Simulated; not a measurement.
# BaHSiIr, PBEsol: a self-consistent calculation at fixed positions

Program: an electronic-structure code (development build), plane waves with its own PAW datasets. The cell is a known structure type with other elements put in, at an estimated volume. It was generated, and needn't be a real material.

## Input

Lengths are in Å, energies in eV and positions fractional. Keys for the starting density, mixing and convergence are left out.

```yaml
crystal:
  lattice:
    - [4.270226, 0.0, 0.0]
    - [-2.135113, 3.698126, 0.0]
    - [0.0, 0.0, 5.231983]
  atoms:
    - { symbol: Ba, position: [0.0, 0.0, 0.0] }
    - { symbol: H, position: [0.6667, 0.3333, 0.8759] }
    - { symbol: Si, position: [0.3333, 0.6667, 0.4555] }
    - { symbol: Ir, position: [0.6667, 0.3333, 0.5423] }
kpoints:
  mp_grid: { grid: [5, 5, 4], shift: [0.0, 0.0, 0.0] }
magnetization:
  spin_polarized: false
scf:
  occupations: { method: gaussian, width: 0.2163 }
  lower_state_search: "off"
hamiltonian:
  pseudopotentials: { kind: paw }
  xc: pbesol
basis:
  ecutwfc: 420
```

## Result

- Free energy: -18300.5404 eV per cell, -4575.1351 eV per atom (its zero depends on the PAW datasets)
- Energy extrapolated to zero smearing: -18300.5275 eV per cell
- Valence electrons: 32
- k-points at the start of the run: 33
- Spin: not polarised

Electrons near each atom are the smooth valence density's integral over a sphere (radii in Å: Ba 1.40, H 0.66, Si 1.40, Ir 1.40). The spheres may overlap, only waves up to 11 Å⁻¹ are summed, and the values aren't ionic charges.

| Atom | Electrons |
|---|---|
| Ba 1 | 7.40 |
| H 2 | 0.68 |
| Si 3 | 3.29 |
| Ir 4 | 15.95 |

Long-wave Fourier components of the smooth valence density, as its integral over the cell times exp(-iG·r), in electrons:

| h k l | d, Å | Re | Im |
|---|---|---|---|
| 0 0 1 | 5.232 | -8.92 | 3.59 |
| 1 0 0 | 3.698 | -2.37 | 9.53 |
| 0 1 0 | 3.698 | -2.37 | -9.53 |
| 1 -1 0 | 3.698 | -2.38 | -9.53 |
| 1 0 1 | 3.020 | 5.59 | -8.40 |
| 1 0 -1 | 3.020 | 11.5 | -5.61 |
| 0 1 1 | 3.020 | 11.5 | 5.61 |
| 0 1 -1 | 3.020 | 5.59 | 8.40 |
| 1 -1 1 | 3.020 | 11.5 | 5.60 |
| 1 -1 -1 | 3.020 | 5.60 | 8.40 |
| 0 0 2 | 2.616 | 10.3 | -3.38 |
| 0 1 2 | 2.136 | -3.88 | -3.27 |
| 0 1 -2 | 2.136 | 1.03 | -5.96 |
| 1 0 2 | 2.136 | 1.03 | 5.96 |

This state isn't known to be the ground state.
